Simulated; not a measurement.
# AuI6, a composed functional: a self-consistent calculation at fixed positions

Program: an electronic-structure code (development build), plane waves with its own PAW datasets. The system is an isolated atom, molecule or cluster in a periodic box.

## Input

Lengths are in Å, energies in eV and positions fractional. Keys for the starting density, mixing and convergence are left out.

```yaml
crystal:
  lattice:
    - [14.60695, 0.0, 0.0]
    - [0.0, 14.532662, 0.0]
    - [0.0, 0.0, 14.72943]
  atoms:
    - { symbol: Au, position: [0.499617299, 0.496424313, 0.500154386] }
    - { symbol: I, position: [0.68280435, 0.537708537, 0.518386413] }
    - { symbol: I, position: [0.457528835, 0.681182902, 0.524917538] }
    - { symbol: I, position: [0.31719565, 0.457304166, 0.480676176] }
    - { symbol: I, position: [0.543703567, 0.318817098, 0.477721299] }
    - { symbol: I, position: [0.488993517, 0.472361369, 0.685441941] }
    - { symbol: I, position: [0.513418649, 0.527873991, 0.314558059] }
kpoints:
  mp_grid: { grid: [1, 1, 1], shift: [0, 0, 0] }
magnetization:
  spin_polarized: false
scf:
  occupations: { method: gaussian, width: 0.0229 }
hamiltonian:
  pseudopotentials: { kind: paw }
  xc: { exchange: pbe, correlation: pbe, exx: { coeff: 0.212 } }
basis:
  ecutwfc: 420
```

## Result

- Free energy: -58242.8846 eV per cell, -8320.4121 eV per atom (its zero depends on the PAW datasets)
- Valence electrons: 121
- k-points at the start of the run: 1
- Spin: not polarised

Electrons near each atom are the smooth valence density's integral over a sphere (radii in Å: Au 1.40, I 1.40). The spheres may overlap, only waves up to 11 Å⁻¹ are summed, and the values aren't ionic charges.

| Atom | Electrons |
|---|---|
| Au 1 | 17.79 |
| I 2 | 14.97 |
| I 3 | 14.97 |
| I 4 | 14.98 |
| I 5 | 14.99 |
| I 6 | 14.98 |
| I 7 | 14.97 |

Long-wave Fourier components of the smooth valence density, as its integral over the cell times exp(-iG·r), in electrons:

| h k l | d, Å | Re | Im |
|---|---|---|---|
| 0 0 1 | 14.729 | -97.2 | 0.19 |
| 1 0 0 | 14.607 | -97.0 | 0.32 |
| 0 1 0 | 14.533 | -97.0 | -0.89 |
| 1 0 1 | 10.372 | 74.8 | -0.44 |
| 1 0 -1 | 10.372 | 74.6 | 0.07 |
| 0 1 1 | 10.345 | 74.9 | 0.86 |
| 0 1 -1 | 10.345 | 75.2 | 0.96 |
| 1 1 0 | 10.302 | 75.6 | 0.19 |
| 1 -1 0 | 10.302 | 75.5 | -0.91 |
| 1 1 1 | 8.442 | -55.1 | -0.09 |
| 1 1 -1 | 8.442 | -55.1 | -0.63 |
| 1 -1 1 | 8.442 | -53.5 | 0.75 |
| 1 -1 -1 | 8.442 | -55.7 | 0.85 |
| 0 0 2 | 7.365 | 55.1 | -0.35 |

This state isn't known to be the ground state.
